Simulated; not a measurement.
# S3Ta, a composed functional: a self-consistent calculation at fixed positions

Program: an electronic-structure code (development build), plane waves with its own PAW datasets. The cell is a crystal's, with a point defect. It was generated, and needn't be a real material.

## Input

Lengths are in Å, energies in eV and positions fractional. Keys for the starting density, mixing and convergence are left out.

```yaml
crystal:
  lattice:
    - [4.514653, -0.130609, -0.028527]
    - [-0.130609, 4.598703, 0.047348]
    - [-0.028527, 0.047348, 4.456943]
  atoms:
    - { symbol: S, position: [0.98615, 0.000223, 0.019232] }
    - { symbol: S, position: [0.462697, 0.999197, 0.013201] }
    - { symbol: S, position: [0.998124, 0.480115, 0.997493] }
    - { symbol: Ta, position: [0.000969, 0.994854, 0.495814] }
kpoints:
  mp_grid: { grid: [4, 4, 4], shift: [0.0, 0.0, 0.5] }
magnetization:
  spin_polarized: false
scf:
  occupations: { method: fermi_dirac, width: 0.014 }
  lower_state_search: "off"
hamiltonian:
  pseudopotentials: { kind: paw }
  xc: { exchange: r2scan, correlation: pbe }
basis:
  ecutwfc: 500
```

## Result

- Free energy: -12653.9227 eV per cell, -3163.4807 eV per atom (its zero depends on the PAW datasets)
- Energy extrapolated to zero smearing: -12653.9214 eV per cell
- Valence electrons: 31
- k-points at the start of the run: 32
- Spin: not polarised

Electrons near each atom are the smooth valence density's integral over a sphere (radii in Å: S 1.32, Ta 1.40). The spheres may overlap, only waves up to 11 Å⁻¹ are summed, and the values aren't ionic charges.

| Atom | Electrons |
|---|---|
| S 1 | 6.25 |
| S 2 | 5.37 |
| S 3 | 5.30 |
| Ta 4 | 11.16 |

Long-wave Fourier components of the smooth valence density, as its integral over the cell times exp(-iG·r), in electrons:

| h k l | d, Å | Re | Im |
|---|---|---|---|
| 0 1 0 | 4.592 | 13.3 | -0.21 |
| 1 0 0 | 4.509 | 13.2 | -0.63 |
| 0 0 1 | 4.456 | 3.33 | -1.05 |
| 1 -1 0 | 3.313 | 4.42 | -0.38 |
| 0 1 1 | 3.231 | -4.21 | -1.44 |
| 1 0 -1 | 3.188 | -4.11 | -0.06 |
| 0 1 -1 | 3.166 | -4.19 | 0.29 |
| 1 0 1 | 3.151 | -4.11 | -0.60 |
| 1 1 0 | 3.129 | 4.31 | -0.62 |
| 1 -1 -1 | 2.689 | -7.66 | 0.46 |
| 1 -1 1 | 2.630 | -7.42 | -0.12 |
| 1 1 1 | 2.568 | -7.09 | -0.95 |
| 1 1 -1 | 2.554 | -7.04 | -0.40 |
| 0 2 0 | 2.296 | 8.93 | 0.71 |

This state isn't known to be the ground state.
